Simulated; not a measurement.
# CNH5, a composed functional: a self-consistent calculation at fixed positions

Program: an electronic-structure code (development build), plane waves with its own PAW datasets. The system is an isolated atom, molecule or cluster in a periodic box.

## Input

Lengths are in Å, energies in eV and positions fractional. Keys for the starting density, mixing and convergence are left out.

```yaml
crystal:
  lattice:
    - [13.290873, 0.0, 0.0]
    - [0.0, 13.348229, 0.0]
    - [0.0, 0.0, 12.432843]
  atoms:
    - { symbol: C, position: [0.482193799, 0.548954113, 0.505415049] }
    - { symbol: "N", position: [0.52359328, 0.453127425, 0.529279706] }
    - { symbol: H, position: [0.403683422, 0.539847087, 0.499774376] }
    - { symbol: H, position: [0.499874054, 0.598051184, 0.568457119] }
    - { symbol: H, position: [0.507919698, 0.574735749, 0.431542881] }
    - { symbol: H, position: [0.482774042, 0.401948816, 0.487907573] }
    - { symbol: H, position: [0.596316578, 0.449357044, 0.493785106] }
kpoints:
  mp_grid: { grid: [1, 1, 1], shift: [0.0, 0.0, 0.0] }
magnetization:
  spin_polarized: false
scf:
  occupations: { method: fermi_dirac }
  lower_state_search: "off"
hamiltonian:
  pseudopotentials: { kind: paw }
  xc: { exchange: b88, correlation: none }
basis:
  ecutwfc: 420
```

## Result

- Free energy: -701.7205 eV per cell, -100.2458 eV per atom (its zero depends on the PAW datasets)
- Energy extrapolated to zero smearing: -701.7205 eV per cell
- Valence electrons: 14
- k-points at the start of the run: 1
- Spin: not polarised

Electrons near each atom are the smooth valence density's integral over a sphere (radii in Å: C 1.06, N 1.02, H 0.66). The spheres may overlap, only waves up to 11 Å⁻¹ are summed, and the values aren't ionic charges.

| Atom | Electrons |
|---|---|
| C 1 | 4.91 |
| N 2 | 5.45 |
| H 3 | 0.94 |
| H 4 | 0.94 |
| H 5 | 0.96 |
| H 6 | 0.99 |
| H 7 | 0.90 |

Long-wave Fourier components of the smooth valence density, as its integral over the cell times exp(-iG·r), in electrons:

| h k l | d, Å | Re | Im |
|---|---|---|---|
| 0 1 0 | 13.348 | -12.7 | 0.11 |
| 1 0 0 | 13.291 | -13.3 | 0.24 |
| 0 0 1 | 12.433 | -13.3 | 1.05 |
| 1 1 0 | 9.418 | 12.6 | -0.34 |
| 1 -1 0 | 9.418 | 11.5 | -0.10 |
| 0 1 1 | 9.098 | 12.3 | -1.02 |
| 0 1 -1 | 9.098 | 11.9 | 0.89 |
| 1 0 1 | 9.079 | 12.5 | -1.23 |
| 1 0 -1 | 9.079 | 12.7 | 0.80 |
| 1 1 1 | 7.507 | -12.1 | 1.25 |
| 1 1 -1 | 7.507 | -12.0 | -0.71 |
| 1 -1 1 | 7.507 | -10.6 | 0.99 |
| 1 -1 -1 | 7.507 | -11.2 | -0.74 |
| 0 2 0 | 6.674 | 9.42 | -0.11 |

This state isn't known to be the ground state.
